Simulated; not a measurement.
# MnF, PBE: a self-consistent calculation at fixed positions

Program: an electronic-structure code (development build), plane waves with its own PAW datasets. The cell is a known structure type with other elements put in, at an estimated volume. It was generated, and needn't be a real material.

## Input

Lengths are in Å, energies in eV and positions fractional. Keys for the starting density, mixing and convergence are left out.

```yaml
crystal:
  lattice:
    - [2.851116, 0.0, 0.0]
    - [0.0, 2.851116, 0.0]
    - [0.0, 0.0, 2.851116]
  atoms:
    - { symbol: Mn, position: [0.0, 0.0, 0.0] }
    - { symbol: F, position: [0.5, 0.5, 0.5] }
kpoints:
  mp_grid: { grid: [6, 6, 6], shift: [0.5, 0.5, 0.5] }
magnetization:
  spin_polarized: false
scf:
  occupations: { method: fermi_dirac }
  lower_state_search: "off"
hamiltonian:
  pseudopotentials: { kind: paw }
  xc: pbe
basis:
  ecutwfc: 420
```

## Result

- Free energy: -4703.7011 eV per cell, -2351.8505 eV per atom (its zero depends on the PAW datasets)
- Energy extrapolated to zero smearing: -4703.5883 eV per cell
- Valence electrons: 22
- k-points at the start of the run: 10
- Spin: not polarised

Electrons near each atom are the smooth valence density's integral over a sphere (radii in Å: Mn 1.40, F 0.96). The spheres may overlap, only waves up to 11 Å⁻¹ are summed, and the values aren't ionic charges.

| Atom | Electrons |
|---|---|
| Mn 1 | 14.01 |
| F 2 | 6.62 |

Long-wave Fourier components of the smooth valence density, as its integral over the cell times exp(-iG·r), in electrons:

| h k l | d, Å | Re | Im |
|---|---|---|---|
| 0 0 1 | 2.851 | 4.82 | 0.00 |
| 0 1 0 | 2.851 | 4.82 | 0.00 |
| 1 0 0 | 2.851 | 4.82 | 0.00 |
| 0 1 1 | 2.016 | 11.6 | 0.00 |
| 0 1 -1 | 2.016 | 11.6 | 0.00 |
| 1 0 1 | 2.016 | 11.6 | 0.00 |
| 1 0 -1 | 2.016 | 11.6 | 0.00 |
| 1 1 0 | 2.016 | 11.6 | 0.00 |
| 1 -1 0 | 2.016 | 11.6 | 0.00 |
| 1 1 1 | 1.646 | 2.96 | 0.00 |
| 1 1 -1 | 1.646 | 2.96 | 0.00 |
| 1 -1 1 | 1.646 | 2.96 | 0.00 |
| 1 -1 -1 | 1.646 | 2.96 | 0.00 |
| 0 0 2 | 1.426 | 7.34 | 0.00 |

This state isn't known to be the ground state.
